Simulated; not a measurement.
# Ga2P2Mn2, PBE: a self-consistent calculation at fixed positions

Program: an electronic-structure code (development build), plane waves with its own PAW datasets. The cell is a known structure type with other elements put in, at an estimated volume. It was generated, and needn't be a real material.

## Input

Lengths are in Å, energies in eV and positions fractional. Keys for the starting density, mixing and convergence are left out.

```yaml
crystal:
  lattice:
    - [3.8126, 0.0, 0.0]
    - [0.0, 3.8126, 0.0]
    - [0.0, 0.0, 6.857315]
  atoms:
    - { symbol: Ga, position: [0.0, 0.5, 0.644] }
    - { symbol: Ga, position: [0.5, 0.0, 0.356] }
    - { symbol: P, position: [0.0, 0.5, 0.182] }
    - { symbol: P, position: [0.5, 0.0, 0.818] }
    - { symbol: Mn, position: [0.0, 0.0, 0.0] }
    - { symbol: Mn, position: [0.5, 0.5, 0.0] }
kpoints:
  mp_grid: { grid: [5, 5, 3], shift: [0.5, 0.5, 0.5] }
magnetization:
  spin_polarized: false
scf:
  occupations: { method: fermi_dirac }
  lower_state_search: "off"
hamiltonian:
  pseudopotentials: { kind: paw }
  xc: pbe
basis:
  ecutwfc: 420
```

## Result

- Free energy: -16875.5774 eV per cell, -2812.5962 eV per atom (its zero depends on the PAW datasets)
- Energy extrapolated to zero smearing: -16875.4459 eV per cell
- Valence electrons: 66
- k-points at the start of the run: 12
- Spin: not polarised

Electrons near each atom are the smooth valence density's integral over a sphere (radii in Å: Ga 1.40, P 1.39, Mn 1.40). The spheres may overlap, only waves up to 11 Å⁻¹ are summed, and the values aren't ionic charges.

| Atom | Electrons |
|---|---|
| Ga 1 | 11.64 |
| Ga 2 | 11.64 |
| P 3 | 4.93 |
| P 4 | 4.93 |
| Mn 5 | 15.12 |
| Mn 6 | 15.12 |

Long-wave Fourier components of the smooth valence density, as its integral over the cell times exp(-iG·r), in electrons:

| h k l | d, Å | Re | Im |
|---|---|---|---|
| 0 0 1 | 6.857 | 16.4 | 0.00 |
| 0 0 2 | 3.429 | 15.1 | 0.00 |
| 0 1 1 | 3.332 | 0.00 | -11.0 |
| 0 1 -1 | 3.332 | 0.00 | 11.0 |
| 1 0 1 | 3.332 | 0.00 | 11.0 |
| 1 0 -1 | 3.332 | 0.00 | -11.0 |
| 1 1 0 | 2.696 | -0.39 | 0.00 |
| 1 -1 0 | 2.696 | -0.39 | 0.00 |
| 0 1 2 | 2.549 | 0.00 | 17.7 |
| 0 1 -2 | 2.549 | 0.00 | -17.7 |
| 1 0 2 | 2.549 | 0.00 | -17.7 |
| 1 0 -2 | 2.549 | 0.00 | 17.7 |
| 1 1 1 | 2.509 | 27.5 | 0.00 |
| 1 1 -1 | 2.509 | 27.5 | 0.00 |

This state isn't known to be the ground state.
